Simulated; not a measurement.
# MoNi4, PBE: a self-consistent calculation at fixed positions

Program: an electronic-structure code (development build), plane waves with its own PAW datasets. The cell is strained, with displaced atoms. It was generated, and needn't be a real material.

## Input

Lengths are in Å, energies in eV and positions fractional. Keys for the starting density, mixing and convergence are left out.

```yaml
crystal:
  lattice:
    - [0.017324, -0.028532, 3.509484]
    - [2.808514, -2.791904, 1.791541]
    - [2.810381, 2.811095, -1.763736]
  atoms:
    - { symbol: Mo, position: [0.008224, 0.009565, 0.022431] }
    - { symbol: Ni, position: [0.443448, 0.829855, 0.590145] }
    - { symbol: Ni, position: [0.189278, 0.408843, 0.746729] }
    - { symbol: Ni, position: [0.695149, 0.166589, 0.414345] }
    - { symbol: Ni, position: [0.786706, 0.605828, 0.168692] }
kpoints:
  mp_grid: { grid: [6, 5, 5], shift: [0.0, 0.5, 0.5] }
magnetization:
  spin_polarized: false
scf:
  occupations: { method: fermi_dirac }
  lower_state_search: "off"
hamiltonian:
  pseudopotentials: { kind: paw }
  xc: pbe
basis:
  ecutwfc: 420
```

## Result

- Free energy: -28314.3072 eV per cell, -5662.8614 eV per atom (its zero depends on the PAW datasets)
- Energy extrapolated to zero smearing: -28314.2221 eV per cell
- Valence electrons: 86
- k-points at the start of the run: 76
- Spin: not polarised

Electrons near each atom are the smooth valence density's integral over a sphere (radii in Å: Mo 1.40, Ni 1.38). The spheres may overlap, only waves up to 11 Å⁻¹ are summed, and the values aren't ionic charges.

| Atom | Electrons |
|---|---|
| Mo 1 | 13.19 |
| Ni 2 | 18.39 |
| Ni 3 | 18.16 |
| Ni 4 | 18.40 |
| Ni 5 | 18.26 |

Long-wave Fourier components of the smooth valence density, as the integral over the cell of the density times exp(-iG·r), in electrons:

| h k l | d, Å | Re | Im |
|---|---|---|---|
| 0 0 1 | 3.971 | -9.09 | 0.94 |
| 0 1 0 | 3.943 | -0.08 | 0.72 |
| 1 1 -1 | 2.992 | -0.42 | 5.78 |
| 1 1 0 | 2.990 | -7.30 | -4.57 |
| 1 0 -1 | 2.963 | -9.53 | 2.55 |
| 1 0 0 | 2.948 | -1.57 | 8.24 |
| 0 1 1 | 2.809 | -6.68 | 0.72 |
| 0 1 -1 | 2.787 | -10.9 | 6.74 |
| 1 2 0 | 2.053 | 44.8 | -9.46 |
| 1 2 -1 | 2.049 | -9.67 | 6.47 |
| 1 1 -2 | 2.048 | 42.1 | -17.4 |
| 1 1 1 | 2.046 | -6.25 | -8.41 |
| 1 0 -2 | 2.043 | -3.05 | 5.03 |
| 1 0 1 | 2.028 | 42.7 | -2.70 |

This state isn't known to be the ground state. Spin polarisation was switched off, and a magnetic state may lie much lower.
